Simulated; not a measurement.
# As2O6Ba6B2, r2SCAN: a self-consistent calculation at fixed positions

Program: an electronic-structure code (development build), plane waves with its own PAW datasets. The cell matches entry 8103921 of the Crystallography Open Database, at 0.971 times its volume per atom.

## Input

Lengths are in Å, energies in eV and positions fractional. Keys for the starting density, mixing and convergence are left out.

```yaml
crystal:
  lattice:
    - [5.473599, 0.0, 0.0]
    - [-2.7368, 4.740278, 0.0]
    - [0.0, 0.0, 13.472104]
  atoms:
    - { symbol: As, position: [0.0, 0.0, 0.0] }
    - { symbol: As, position: [0.0, 0.0, 0.5] }
    - { symbol: O, position: [0.5225, 0.045, 0.25] }
    - { symbol: O, position: [0.4775, 0.5225, 0.75] }
    - { symbol: O, position: [0.955, 0.4775, 0.25] }
    - { symbol: O, position: [0.4775, 0.955, 0.75] }
    - { symbol: O, position: [0.5225, 0.4775, 0.25] }
    - { symbol: O, position: [0.045, 0.5225, 0.75] }
    - { symbol: Ba, position: [0.33333, 0.66667, 0.09945] }
    - { symbol: Ba, position: [0.66666, 0.33333, 0.59945] }
    - { symbol: Ba, position: [0.33333, 0.66667, 0.40055] }
    - { symbol: Ba, position: [0.66667, 0.33334, 0.90055] }
    - { symbol: B, position: [0.33333, 0.66667, 0.75] }
    - { symbol: B, position: [0.66666, 0.33333, 0.25] }
    - { symbol: Ba, position: [0.0, 0.0, 0.25] }
    - { symbol: Ba, position: [0.0, 0.0, 0.75] }
kpoints:
  mp_grid: { grid: [4, 4, 2], shift: [0.0, 0.0, 0.0] }
magnetization:
  spin_polarized: false
scf:
  occupations: { method: fermi_dirac, width: 0.0218 }
  lower_state_search: "off"
hamiltonian:
  pseudopotentials: { kind: paw }
  xc: r2scan
basis:
  ecutwfc: 500
```

## Result

- Free energy: -49265.3854 eV per cell, -3079.0866 eV per atom (its zero depends on the PAW datasets)
- Energy extrapolated to zero smearing: -49265.3854 eV per cell
- Valence electrons: 132
- k-points at the start of the run: 8
- Spin: not polarised

Electrons near each atom are the smooth valence density's integral over a sphere (radii in Å: As 1.40, O 0.95, Ba 1.40, B 1.15). The spheres may overlap, only waves up to 11 Å⁻¹ are summed, and the values aren't ionic charges.

| Atom | Electrons |
|---|---|
| As 1 | 14.11 |
| As 2 | 14.11 |
| O 3 | 5.91 |
| O 4 | 5.91 |
| O 5 | 5.91 |
| O 6 | 5.91 |
| O 7 | 5.91 |
| O 8 | 5.91 |
| Ba 9 | 7.36 |
| Ba 10 | 7.36 |
| Ba 11 | 7.36 |
| Ba 12 | 7.36 |
| B 13 | 5.49 |
| B 14 | 5.49 |
| Ba 15 | 7.42 |
| Ba 16 | 7.42 |

Long-wave Fourier components of the smooth valence density, as the integral over the cell of the density times exp(-iG·r), in electrons:

| h k l | d, Å | Re | Im |
|---|---|---|---|
| 0 0 2 | 6.736 | -17.5 | 0.00 |
| 0 1 0 | 4.740 | 12.8 | 0.00 |
| 1 -1 0 | 4.740 | 12.8 | 0.00 |
| 1 0 0 | 4.740 | 12.8 | 0.00 |
| 0 1 1 | 4.472 | 2.56 | 0.00 |
| 0 1 -1 | 4.472 | -2.56 | 0.00 |
| 1 -1 1 | 4.472 | 2.56 | 0.00 |
| 1 -1 -1 | 4.472 | -2.56 | 0.00 |
| 1 0 1 | 4.472 | -2.56 | 0.00 |
| 1 0 -1 | 4.472 | 2.56 | 0.00 |
| 0 1 2 | 3.877 | 22.7 | 0.00 |
| 0 1 -2 | 3.877 | 22.7 | 0.00 |
| 1 -1 2 | 3.877 | 22.7 | 0.00 |
| 1 -1 -2 | 3.877 | 22.7 | 0.00 |

This state isn't known to be the ground state.
